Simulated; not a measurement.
# CeAl5Zr, PBE: a self-consistent calculation at fixed positions

Program: an electronic-structure code (development build), plane waves with its own PAW datasets. The cell is a known structure type with other elements put in, at an estimated volume. It was generated, and needn't be a real material.

## Input

Lengths are in Å, energies in eV and positions fractional. Keys for the starting density, mixing and convergence are left out.

```yaml
crystal:
  lattice:
    - [4.06909, 0.0, 0.0]
    - [0.0, 4.06909, 0.0]
    - [0.0, 0.0, 6.66832]
  atoms:
    - { symbol: Ce, position: [0.0, 0.0, 0.0] }
    - { symbol: Al, position: [0.0, 0.5, 0.3103] }
    - { symbol: Al, position: [0.5, 0.0, 0.3103] }
    - { symbol: Al, position: [0.0, 0.5, 0.6897] }
    - { symbol: Al, position: [0.5, 0.0, 0.6897] }
    - { symbol: Zr, position: [0.0, 0.0, 0.5] }
    - { symbol: Al, position: [0.5, 0.5, 0.0] }
kpoints:
  mp_grid: { grid: [5, 5, 3], shift: [0.5, 0.5, 0.0] }
magnetization:
  spin_polarized: false
scf:
  occupations: { method: fermi_dirac, width: 0.0532 }
  lower_state_search: "off"
hamiltonian:
  pseudopotentials: { kind: paw }
  xc: pbe
basis:
  ecutwfc: 420
```

## Result

- Free energy: -13442.5074 eV per cell, -1920.3582 eV per atom (its zero depends on the PAW datasets)
- Energy extrapolated to zero smearing: -13442.4872 eV per cell
- Valence electrons: 39
- k-points at the start of the run: 12
- Spin: not polarised

Electrons near each atom are the smooth valence density's integral over a sphere (radii in Å: Ce 1.40, Al 1.40, Zr 1.40). The spheres may overlap, only waves up to 11 Å⁻¹ are summed, and the values aren't ionic charges.

| Atom | Electrons |
|---|---|
| Ce 1 | 9.76 |
| Al 2 | 2.70 |
| Al 3 | 2.70 |
| Al 4 | 2.70 |
| Al 5 | 2.70 |
| Zr 6 | 11.27 |
| Al 7 | 2.32 |

Long-wave Fourier components of the smooth valence density, as its integral over the cell times exp(-iG·r), in electrons:

| h k l | d, Å | Re | Im |
|---|---|---|---|
| 0 0 1 | 6.668 | -1.62 | 0.00 |
| 0 1 0 | 4.069 | 13.9 | 0.00 |
| 1 0 0 | 4.069 | 13.9 | 0.00 |
| 0 1 1 | 3.474 | -2.23 | 0.00 |
| 0 1 -1 | 3.474 | -2.23 | 0.00 |
| 1 0 1 | 3.474 | -2.23 | 0.00 |
| 1 0 -1 | 3.474 | -2.23 | 0.00 |
| 0 0 2 | 3.334 | 10.8 | 0.00 |
| 1 1 0 | 2.877 | 8.59 | 0.00 |
| 1 -1 0 | 2.877 | 8.59 | 0.00 |
| 1 1 1 | 2.642 | -1.00 | 0.00 |
| 1 1 -1 | 2.642 | -1.00 | 0.00 |
| 1 -1 1 | 2.642 | -1.00 | 0.00 |
| 1 -1 -1 | 2.642 | -1.00 | 0.00 |

This state isn't known to be the ground state.
